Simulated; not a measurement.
# Au4In6KSi, a composed functional: a self-consistent calculation at fixed positions

Program: an electronic-structure code (development build), plane waves with its own PAW datasets. The cell is a crystal's, with a point defect. It was generated, and needn't be a real material.

## Input

Lengths are in Å, energies in eV and positions fractional. Keys for the starting density, mixing and convergence are left out.

```yaml
crystal:
  lattice:
    - [8.045946, -0.00703, -0.049679]
    - [-4.029061, 6.992788, -0.151368]
    - [-0.02738, -0.112138, 4.377259]
  atoms:
    - { symbol: Au, position: [0.327353, 0.674775, 0.007624] }
    - { symbol: Au, position: [0.79725, 0.206472, 0.480803] }
    - { symbol: Au, position: [0.423588, 0.222325, 0.493857] }
    - { symbol: Au, position: [0.78743, 0.624385, 0.494792] }
    - { symbol: In, position: [0.197755, 0.840131, 0.562667] }
    - { symbol: In, position: [0.601147, 0.814766, 0.482112] }
    - { symbol: In, position: [0.195714, 0.37522, 0.560103] }
    - { symbol: In, position: [0.520064, 0.475164, 0.009628] }
    - { symbol: In, position: [0.916969, 0.46357, 0.971915] }
    - { symbol: In, position: [0.508877, 0.059261, 0.003798] }
    - { symbol: K, position: [0.986779, 0.990889, 0.9683] }
    - { symbol: Si, position: [0.614381, 0.858402, 0.943943] }
kpoints:
  mp_grid: { grid: [3, 3, 4], shift: [0.5, 0.0, 0.5] }
magnetization:
  spin_polarized: false
scf:
  occupations: { method: fermi_dirac }
  lower_state_search: "off"
hamiltonian:
  pseudopotentials: { kind: paw }
  xc: { exchange: r2scan, correlation: pbesol }
basis:
  ecutwfc: 500
```

## Result

- Free energy: -88616.1543 eV per cell, -7384.6795 eV per atom (its zero depends on the PAW datasets)
- Energy extrapolated to zero smearing: -88616.0901 eV per cell
- Valence electrons: 167
- k-points at the start of the run: 18
- Spin: not polarised

Electrons near each atom are the smooth valence density's integral over a sphere (radii in Å: Au 1.40, In 1.40, K 1.40, Si 1.40). The spheres may overlap, only waves up to 11 Å⁻¹ are summed, and the values aren't ionic charges.

| Atom | Electrons |
|---|---|
| Au 1 | 18.38 |
| Au 2 | 17.95 |
| Au 3 | 18.01 |
| Au 4 | 17.96 |
| In 5 | 11.50 |
| In 6 | 12.13 |
| In 7 | 11.50 |
| In 8 | 11.58 |
| In 9 | 11.44 |
| In 10 | 11.87 |
| K 11 | 7.98 |
| Si 12 | 5.18 |

Long-wave Fourier components of the smooth valence density, as its integral over the cell times exp(-iG·r), in electrons:

| h k l | d, Å | Re | Im |
|---|---|---|---|
| 0 1 0 | 6.982 | -11.9 | 0.37 |
| 1 -1 0 | 6.978 | -12.9 | -1.89 |
| 1 0 0 | 6.965 | -23.5 | 5.79 |
| 0 0 1 | 4.373 | -20.0 | 5.63 |
| 1 -2 0 | 4.033 | -3.58 | -3.02 |
| 1 1 0 | 4.025 | -1.61 | -1.14 |
| 2 -1 0 | 4.023 | -1.03 | 1.83 |
| 0 1 -1 | 3.794 | -5.48 | 15.7 |
| 1 0 -1 | 3.765 | -12.4 | -20.4 |
| 1 -1 1 | 3.730 | -9.81 | 13.0 |
| 1 -1 -1 | 3.681 | -11.2 | 13.3 |
| 1 0 1 | 3.644 | 1.48 | -8.30 |
| 0 1 1 | 3.624 | -7.86 | 14.5 |
| 0 2 0 | 3.491 | -13.5 | -10.0 |

This state isn't known to be the ground state.
